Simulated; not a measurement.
# Si2DyRh3, PBE: a self-consistent calculation at fixed positions

Program: an electronic-structure code (development build), plane waves with its own PAW datasets. The cell matches entry 1524205 of the Crystallography Open Database, at 0.992 times its volume per atom.

## Input

Lengths are in Å, energies in eV and positions fractional. Keys for the starting density, mixing and convergence are left out.

```yaml
crystal:
  lattice:
    - [5.47210017, 0.0, 0.0]
    - [-2.73605009, 4.73898239, 0.0]
    - [0.0, 0.0, 3.5320282]
  atoms:
    - { symbol: Si, position: [0.3333, 0.6667, 0.0] }
    - { symbol: Si, position: [0.6666, 0.3333, 0.0] }
    - { symbol: Dy, position: [0.0, 0.0, 0.0] }
    - { symbol: Rh, position: [0.5, 0.0, 0.5] }
    - { symbol: Rh, position: [0.5, 0.5, 0.5] }
    - { symbol: Rh, position: [0.0, 0.5, 0.5] }
kpoints:
  mp_grid: { grid: [4, 4, 5], shift: [0.0, 0.0, 0.0] }
magnetization:
  spin_polarized: true
scf:
  occupations: { method: fermi_dirac }
hamiltonian:
  pseudopotentials: { kind: paw }
  xc: pbe
basis:
  ecutwfc: 420
```

## Result

- Free energy: -31091.4689 eV per cell, -5181.9115 eV per atom (its zero depends on the PAW datasets)
- Energy extrapolated to zero smearing: -31091.3707 eV per cell
- Valence electrons: 79
- k-points at the start of the run: 42 (the crystal's symmetry wasn't imposed)
- Spin: collinear
- Total spin moment of the cell: about 4.8 μB

Electrons near each atom are the smooth valence density's integral over a sphere (radii in Å: Si 1.40, Dy 1.40, Rh 1.40). The spheres may overlap, only waves up to 11 Å⁻¹ are summed, and the values aren't ionic charges. The spin moments are the program's own, from other spheres that don't overlap.

| Atom | Electrons | Spin moment, μB |
|---|---|---|
| Si 1 | 4.18 | 0.00 |
| Si 2 | 4.18 | 0.00 |
| Dy 3 | 17.79 | 4.70 |
| Rh 4 | 16.73 | 0.00 |
| Rh 5 | 16.73 | 0.00 |
| Rh 6 | 16.73 | 0.00 |

Long-wave Fourier components of the smooth valence density, as its integral over the cell times exp(-iG·r), in electrons:

| h k l | d, Å | Re | Im |
|---|---|---|---|
| 0 1 0 | 4.739 | -0.31 | 0.00 |
| 1 -1 0 | 4.739 | -0.31 | 0.00 |
| 1 0 0 | 4.739 | -0.31 | 0.00 |
| 0 0 1 | 3.532 | -19.1 | 0.00 |
| 0 1 1 | 2.832 | 21.3 | 0.00 |
| 0 1 -1 | 2.832 | 21.3 | 0.00 |
| 1 -1 1 | 2.832 | 21.3 | 0.00 |
| 1 -1 -1 | 2.832 | 21.3 | 0.00 |
| 1 0 1 | 2.832 | 21.3 | 0.00 |
| 1 0 -1 | 2.832 | 21.3 | 0.00 |
| 1 -2 0 | 2.736 | 3.29 | 0.00 |
| 1 1 0 | 2.736 | 3.29 | 0.00 |
| 2 -1 0 | 2.736 | 3.29 | 0.00 |
| 0 2 0 | 2.369 | 35.1 | 0.00 |

This state isn't known to be the ground state. An open f shell has many self-consistent states, and a run often ends in a higher one.
